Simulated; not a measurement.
# TlZn3, PBE: a self-consistent calculation at fixed positions

Program: an electronic-structure code (development build), plane waves with its own PAW datasets. The cell is a known structure type with other elements put in, then strained and with its atoms displaced. It was generated, and needn't be a real material.

## Input

Lengths are in Å, energies in eV and positions fractional. Keys for the starting density, mixing and convergence are left out.

```yaml
crystal:
  lattice:
    - [4.260528, -0.076259, 0.090531]
    - [-0.076259, 4.009082, -0.099185]
    - [0.090531, -0.099185, 4.307033]
  atoms:
    - { symbol: Tl, position: [0.015912, 0.909741, 0.902935] }
    - { symbol: Zn, position: [0.023198, 0.507585, 0.47714] }
    - { symbol: Zn, position: [0.550414, 0.027424, 0.455938] }
    - { symbol: Zn, position: [0.588556, 0.523286, 0.932522] }
kpoints:
  mp_grid: { grid: [4, 5, 4], shift: [0.0, 0.5, 0.5] }
magnetization:
  spin_polarized: false
scf:
  occupations: { method: fermi_dirac }
  lower_state_search: "off"
hamiltonian:
  pseudopotentials: { kind: paw }
  xc: pbe
basis:
  ecutwfc: 420
```

## Result

- Free energy: -21399.1277 eV per cell, -5349.7819 eV per atom (its zero depends on the PAW datasets)
- Energy extrapolated to zero smearing: -21399.0988 eV per cell
- Valence electrons: 49
- k-points at the start of the run: 40
- Spin: not polarised

Electrons near each atom are the smooth valence density's integral over a sphere (radii in Å: Tl 1.40, Zn 1.40). The spheres may overlap, only waves up to 11 Å⁻¹ are summed, and the values aren't ionic charges.

| Atom | Electrons |
|---|---|
| Tl 1 | 11.54 |
| Zn 2 | 11.30 |
| Zn 3 | 11.09 |
| Zn 4 | 11.32 |

Long-wave Fourier components of the smooth valence density, as its integral over the cell times exp(-iG·r), in electrons:

| h k l | d, Å | Re | Im |
|---|---|---|---|
| 0 0 1 | 4.301 | -2.67 | 5.26 |
| 1 0 0 | 4.256 | 1.22 | 5.92 |
| 0 1 0 | 4.004 | -2.17 | 4.97 |
| 1 0 1 | 3.089 | -2.27 | 4.28 |
| 0 1 -1 | 3.001 | 0.51 | 6.33 |
| 1 -1 0 | 2.969 | -3.56 | -5.58 |
| 1 0 -1 | 2.965 | -0.55 | 0.20 |
| 1 1 0 | 2.866 | -3.19 | 3.09 |
| 0 1 1 | 2.865 | -5.36 | 3.71 |
| 1 -1 1 | 2.519 | 28.1 | 1.12 |
| 1 1 -1 | 2.391 | 20.3 | -14.8 |
| 1 1 1 | 2.378 | 23.6 | 0.53 |
| 1 -1 -1 | 2.374 | 20.0 | -14.9 |
| 0 0 2 | 2.150 | 18.1 | 14.5 |

This state isn't known to be the ground state.
